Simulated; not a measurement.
# Sn3NiSr, HSE06: a self-consistent calculation at fixed positions

Program: an electronic-structure code (development build), plane waves with its own PAW datasets. The cell is strained, with displaced atoms. It was generated, and needn't be a real material.

## Input

Lengths are in Å, energies in eV and positions fractional. Keys for the starting density, mixing and convergence are left out.

```yaml
crystal:
  lattice:
    - [-0.02579, 4.740485, 0.093364]
    - [4.796721, -0.02579, 0.037225]
    - [2.342743, 2.250196, -5.308244]
  atoms:
    - { symbol: Sn, position: [0.762075, 0.263792, 0.501029], spin: 0.0 }
    - { symbol: Sn, position: [0.273109, 0.723553, 0.513146], spin: 0.0 }
    - { symbol: Sn, position: [0.430076, 0.387204, 0.128307], spin: 0.0 }
    - { symbol: Ni, position: [0.703004, 0.662254, 0.70366], spin: 2.0 }
    - { symbol: Sr, position: [0.024334, 0.979525, 0.974913], spin: 0.0 }
kpoints:
  mp_grid: { grid: [3, 2, 2], shift: [0, 0, 0] }
magnetization:
  spin_polarized: true
scf:
  occupations: { method: fermi_dirac }
hamiltonian:
  pseudopotentials: { kind: paw }
  xc: hse06
basis:
  ecutwfc: 420
```

## Result

The hybrid ran on the mesh above. Its free energy and density were then corrected to a 4×4×4 mesh, by adding the change that a PBE run showed between the two meshes.

- Free energy: -27471.4360 eV per cell, -5494.2872 eV per atom (its zero depends on the PAW datasets)
- Valence electrons: 70
- k-points at the start of the run: 8
- Spin: collinear, with every site's spin moment under 0.01 μB

Electrons near each atom are the smooth valence density's integral over a sphere (radii in Å: Sn 1.40, Ni 1.38, Sr 1.40). The spheres may overlap, only waves up to 11 Å⁻¹ are summed, and the values aren't ionic charges.

| Atom | Electrons |
|---|---|
| Sn 1 | 12.26 |
| Sn 2 | 12.28 |
| Sn 3 | 12.33 |
| Ni 4 | 17.88 |
| Sr 5 | 8.02 |

Long-wave Fourier components of the smooth valence density, as the integral over the cell of the density times exp(-iG·r), in electrons:

| h k l | d, Å | Re | Im |
|---|---|---|---|
| 0 0 1 | 5.370 | -12.4 | 9.64 |
| 0 1 0 | 4.406 | -12.5 | 7.33 |
| 1 0 0 | 4.399 | -8.42 | 9.72 |
| 0 1 1 | 4.353 | -12.9 | -8.88 |
| 1 0 1 | 4.272 | -14.9 | -5.12 |
| 1 -1 0 | 3.390 | 10.1 | -4.86 |
| 1 1 1 | 3.352 | 8.84 | -0.32 |
| 1 0 -1 | 2.912 | 15.2 | -8.81 |
| 1 1 0 | 2.895 | 14.3 | -4.14 |
| 0 1 -1 | 2.891 | 19.5 | -4.30 |
| 1 -1 -1 | 2.889 | 19.2 | -11.0 |
| 0 1 2 | 2.847 | 10.4 | 2.34 |
| 1 -1 1 | 2.844 | 22.4 | 3.03 |
| 1 0 2 | 2.803 | 9.68 | -0.38 |

This state isn't known to be the ground state.
